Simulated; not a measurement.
# Li2S2Rb, PBE: a self-consistent calculation at fixed positions

Program: an electronic-structure code (development build), plane waves with its own PAW datasets. The cell is a crystal's, with a point defect. It was generated, and needn't be a real material.

## Input

Lengths are in Å, energies in eV and positions fractional. Keys for the starting density, mixing and convergence are left out.

```yaml
crystal:
  lattice:
    - [4.424074, 0.025009, 0.042558]
    - [0.025009, 4.294266, 0.012533]
    - [0.069791, 0.020553, 7.19484]
  atoms:
    - { symbol: Li, position: [0.980105, 0.006701, 0.017389] }
    - { symbol: Li, position: [0.498886, 0.497597, 0.979106] }
    - { symbol: S, position: [0.027778, 0.509493, 0.168025] }
    - { symbol: S, position: [0.502002, 0.994782, 0.82192] }
    - { symbol: Rb, position: [0.509355, 0.00712, 0.371417] }
kpoints:
  mp_grid: { grid: [4, 4, 3], shift: [0.0, 0.0, 0.0] }
magnetization:
  spin_polarized: false
scf:
  occupations: { method: fermi_dirac, width: 0.1124 }
  lower_state_search: "off"
hamiltonian:
  pseudopotentials: { kind: paw }
  xc: pbe
basis:
  ecutwfc: 420
```

## Result

- Free energy: -5485.4874 eV per cell, -1097.0975 eV per atom (its zero depends on the PAW datasets)
- Energy extrapolated to zero smearing: -5485.3829 eV per cell
- Valence electrons: 27
- k-points at the start of the run: 26
- Spin: not polarised

Electrons near each atom are the smooth valence density's integral over a sphere (radii in Å: Li 1.40, S 1.32, Rb 1.40). The spheres may overlap, only waves up to 11 Å⁻¹ are summed, and the values aren't ionic charges.

| Atom | Electrons |
|---|---|
| Li 1 | 2.81 |
| Li 2 | 2.81 |
| S 3 | 5.24 |
| S 4 | 5.15 |
| Rb 5 | 7.46 |

Long-wave Fourier components of the smooth valence density, as its integral over the cell times exp(-iG·r), in electrons:

| h k l | d, Å | Re | Im |
|---|---|---|---|
| 0 0 1 | 7.194 | 4.99 | -5.23 |
| 1 0 0 | 4.423 | -6.04 | -0.09 |
| 0 1 0 | 4.294 | 5.84 | 0.00 |
| 1 0 1 | 3.801 | 3.51 | -3.42 |
| 1 0 -1 | 3.736 | 4.15 | 2.83 |
| 0 1 1 | 3.696 | -3.91 | 2.27 |
| 0 1 -1 | 3.678 | -3.71 | -1.85 |
| 0 0 2 | 3.597 | -0.31 | 4.86 |
| 1 1 0 | 3.099 | -6.13 | 1.26 |
| 1 -1 0 | 3.064 | -6.08 | 0.80 |
| 1 1 1 | 2.864 | 4.91 | 2.93 |
| 1 -1 1 | 2.828 | 4.25 | 3.20 |
| 1 1 -1 | 2.828 | 3.24 | -2.53 |
| 1 0 2 | 2.817 | -0.19 | -8.10 |

This state isn't known to be the ground state.
